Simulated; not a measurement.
# CdBiO4ClGd, r2SCAN: a self-consistent calculation at fixed positions

Program: an electronic-structure code (development build), plane waves with its own PAW datasets. The cell is a crystal's, with a point defect. It was generated, and needn't be a real material.

## Input

Lengths are in Å, energies in eV and positions fractional. Keys for the starting density, mixing and convergence are left out.

```yaml
crystal:
  lattice:
    - [3.772531, 0.008038, 0.005034]
    - [0.008038, 3.77919, 0.017949]
    - [0.011587, 0.041318, 8.740923]
  atoms:
    - { symbol: Cd, position: [0.471979, 0.519789, 0.719665] }
    - { symbol: Bi, position: [0.515278, 0.468332, 0.280035] }
    - { symbol: O, position: [0.475102, 0.015405, 0.838961] }
    - { symbol: O, position: [0.994073, 0.519736, 0.851257] }
    - { symbol: O, position: [0.513113, 0.02838, 0.165364] }
    - { symbol: O, position: [0.000788, 0.45261, 0.162239] }
    - { symbol: Cl, position: [0.020639, 0.988614, 0.4997] }
    - { symbol: Gd, position: [0.02586, 0.041723, 0.002592] }
kpoints:
  mp_grid: { grid: [5, 5, 2], shift: [0.5, 0.5, 0.0] }
magnetization:
  spin_polarized: false
scf:
  occupations: { method: cold, width: 0.0313 }
  lower_state_search: standard
hamiltonian:
  pseudopotentials: { kind: paw }
  xc: r2scan
basis:
  ecutwfc: 500
```

## Result

- Free energy: -33378.4046 eV per cell, -4172.3006 eV per atom (its zero depends on the PAW datasets)
- Energy extrapolated to zero smearing: -33378.4049 eV per cell
- Valence electrons: 84
- k-points at the start of the run: 26
- Spin: not polarised

Electrons near each atom are the smooth valence density's integral over a sphere (radii in Å: Cd 1.40, Bi 1.40, O 0.95, Cl 1.28, Gd 1.40). The spheres may overlap, only waves up to 11 Å⁻¹ are summed, and the values aren't ionic charges.

| Atom | Electrons |
|---|---|
| Cd 1 | 18.74 |
| Bi 2 | 13.01 |
| O 3 | 5.67 |
| O 4 | 5.65 |
| O 5 | 5.85 |
| O 6 | 5.83 |
| Cl 7 | 6.20 |
| Gd 8 | 15.98 |

Long-wave Fourier components of the smooth valence density, as its integral over the cell times exp(-iG·r), in electrons:

| h k l | d, Å | Re | Im |
|---|---|---|---|
| 0 0 1 | 8.741 | 16.5 | 4.60 |
| 0 0 2 | 4.370 | -15.3 | -1.91 |
| 0 1 0 | 3.779 | -7.73 | -5.10 |
| 1 0 0 | 3.772 | -7.65 | -4.56 |
| 0 1 1 | 3.481 | 5.64 | -10.2 |
| 1 0 1 | 3.467 | 16.4 | -6.81 |
| 1 0 -1 | 3.460 | 8.08 | 4.59 |
| 0 1 -1 | 3.457 | 16.8 | 1.30 |
| 0 0 3 | 2.913 | 0.56 | -3.83 |
| 0 1 2 | 2.872 | 30.0 | -0.14 |
| 1 0 2 | 2.859 | 32.3 | 1.29 |
| 1 0 -2 | 2.852 | 33.0 | -2.28 |
| 0 1 -2 | 2.845 | 31.7 | -2.92 |
| 1 1 0 | 2.675 | 14.3 | -2.75 |

This state isn't known to be the ground state.
